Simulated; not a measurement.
# GaAs, a composed functional: a self-consistent calculation at fixed positions

Program: an electronic-structure code (development build), plane waves with its own PAW datasets. The cell is a slab in vacuum. It was generated, and needn't be a real material.

## Input

Lengths are in Å, energies in eV and positions fractional. Keys for the starting density, mixing and convergence are left out.

```yaml
crystal:
  lattice:
    - [3.889443, 0.0, 0.0]
    - [2.185192, -3.408901, 0.0]
    - [0.0, 0.0, 18.134487]
  atoms:
    - { symbol: Ga, position: [0.302633, 0.294886, 0.144812] }
    - { symbol: As, position: [0.339543, 0.276932, 0.01959] }
kpoints:
  mp_grid: { grid: [6, 5, 1], shift: [0.5, 0.0, 0.0] }
magnetization:
  spin_polarized: false
scf:
  occupations: { method: fermi_dirac, width: 0.0299 }
  lower_state_search: "off"
hamiltonian:
  pseudopotentials: { kind: paw }
  xc: { exchange: r2scan, correlation: pbesol }
basis:
  ecutwfc: 500
```

## Result

- Free energy: -8662.4001 eV per cell, -4331.2001 eV per atom (its zero depends on the PAW datasets)
- Energy extrapolated to zero smearing: -8662.3955 eV per cell
- Valence electrons: 28
- k-points at the start of the run: 15
- Spin: not polarised

Electrons near each atom are the smooth valence density's integral over a sphere (radii in Å: Ga 1.40, As 1.40). The spheres may overlap, only waves up to 11 Å⁻¹ are summed, and the values aren't ionic charges.

| Atom | Electrons |
|---|---|
| Ga 1 | 11.77 |
| As 2 | 13.72 |

Long-wave Fourier components of the smooth valence density, as its integral over the cell times exp(-iG·r), in electrons:

| h k l | d, Å | Re | Im |
|---|---|---|---|
| 0 0 1 | 18.134 | 22.5 | -11.9 |
| 0 0 2 | 9.067 | 10.7 | -15.3 |
| 0 0 3 | 6.045 | 1.88 | -9.40 |
| 0 0 4 | 4.534 | 1.46 | -0.74 |
| 0 0 5 | 3.627 | 7.44 | 3.13 |
| 1 1 0 | 3.479 | -16.1 | 12.9 |
| 1 1 1 | 3.417 | -7.56 | 17.8 |
| 1 1 -1 | 3.417 | -18.1 | 3.33 |
| 0 1 0 | 3.409 | -4.52 | -19.9 |
| 0 1 1 | 3.350 | -12.0 | -13.8 |
| 0 1 -1 | 3.350 | 5.16 | -18.4 |
| 1 0 0 | 3.274 | -8.72 | -17.9 |
| 1 1 2 | 3.248 | 1.33 | 14.9 |
| 1 1 -2 | 3.248 | -12.6 | -3.94 |

This state isn't known to be the ground state.
